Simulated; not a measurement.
# Si2Te4Zn2, a composed functional: a self-consistent calculation at fixed positions

Program: an electronic-structure code (development build), plane waves with its own PAW datasets. The cell is a known structure type with other elements put in, then strained and with its atoms displaced. It was generated, and needn't be a real material.

## Input

Lengths are in Å, energies in eV and positions fractional. Keys for the starting density, mixing and convergence are left out.

```yaml
crystal:
  lattice:
    - [0.020317, 6.077289, -0.075024]
    - [6.170501, 0.020317, -0.020391]
    - [3.115326, 3.122079, -6.142575]
  atoms:
    - { symbol: Si, position: [0.514073, 0.449211, 0.007587] }
    - { symbol: Si, position: [0.212322, 0.76171, 0.521918] }
    - { symbol: Te, position: [0.411608, 0.392394, 0.738752] }
    - { symbol: Te, position: [0.61443, 0.132575, 0.221471] }
    - { symbol: Te, position: [0.883067, 0.865306, 0.751502] }
    - { symbol: Te, position: [0.183168, 0.718351, 0.175723] }
    - { symbol: Zn, position: [0.004543, 0.973783, 0.035828] }
    - { symbol: Zn, position: [0.801989, 0.191676, 0.515039] }
kpoints:
  mp_grid: { grid: [2, 2, 2], shift: [0, 0, 0] }
magnetization:
  spin_polarized: false
scf:
  occupations: { method: fermi_dirac }
hamiltonian:
  pseudopotentials: { kind: paw }
  xc:
    exchange: pbe
    correlation: pbe
    exx: { coeff: 0.273, omega: 0.177 }
basis:
  ecutwfc: 420
```

## Result

The hybrid ran on the mesh above. Its free energy and density were then corrected to a 4×4×3 mesh, by adding the change that a PBE run showed between the two meshes.

- Free energy: -35844.4298 eV per cell, -4480.5537 eV per atom (its zero depends on the PAW datasets)
- Valence electrons: 96
- k-points at the start of the run: 8
- Spin: not polarised

Electrons near each atom are the smooth valence density's integral over a sphere (radii in Å: Si 1.40, Te 1.40, Zn 1.40). The spheres may overlap, only waves up to 11 Å⁻¹ are summed, and the values aren't ionic charges.

| Atom | Electrons |
|---|---|
| Si 1 | 3.49 |
| Si 2 | 3.26 |
| Te 3 | 14.13 |
| Te 4 | 14.34 |
| Te 5 | 14.40 |
| Te 6 | 14.40 |
| Zn 7 | 11.66 |
| Zn 8 | 11.15 |

Long-wave Fourier components of the smooth valence density, as its integral over the cell times exp(-iG·r), in electrons:

| h k l | d, Å | Re | Im |
|---|---|---|---|
| 0 0 1 | 6.093 | 7.65 | 0.48 |
| 0 1 1 | 5.519 | 6.21 | 2.96 |
| 1 0 1 | 5.491 | 0.30 | -9.06 |
| 0 1 0 | 5.491 | 16.5 | -1.35 |
| 1 0 0 | 5.386 | 5.80 | 5.74 |
| 1 1 1 | 4.343 | -1.18 | -0.10 |
| 1 -1 0 | 4.315 | 2.19 | -3.92 |
| 1 1 2 | 3.574 | 22.4 | -46.3 |
| 1 -1 1 | 3.543 | 9.44 | 29.2 |
| 1 1 0 | 3.501 | 32.8 | 39.5 |
| 1 -1 -1 | 3.501 | 12.9 | -46.6 |
| 1 0 2 | 3.416 | 10.6 | 0.86 |
| 0 1 2 | 3.403 | 9.52 | -10.1 |
| 0 1 -1 | 3.383 | 3.77 | 19.4 |

This state isn't known to be the ground state.
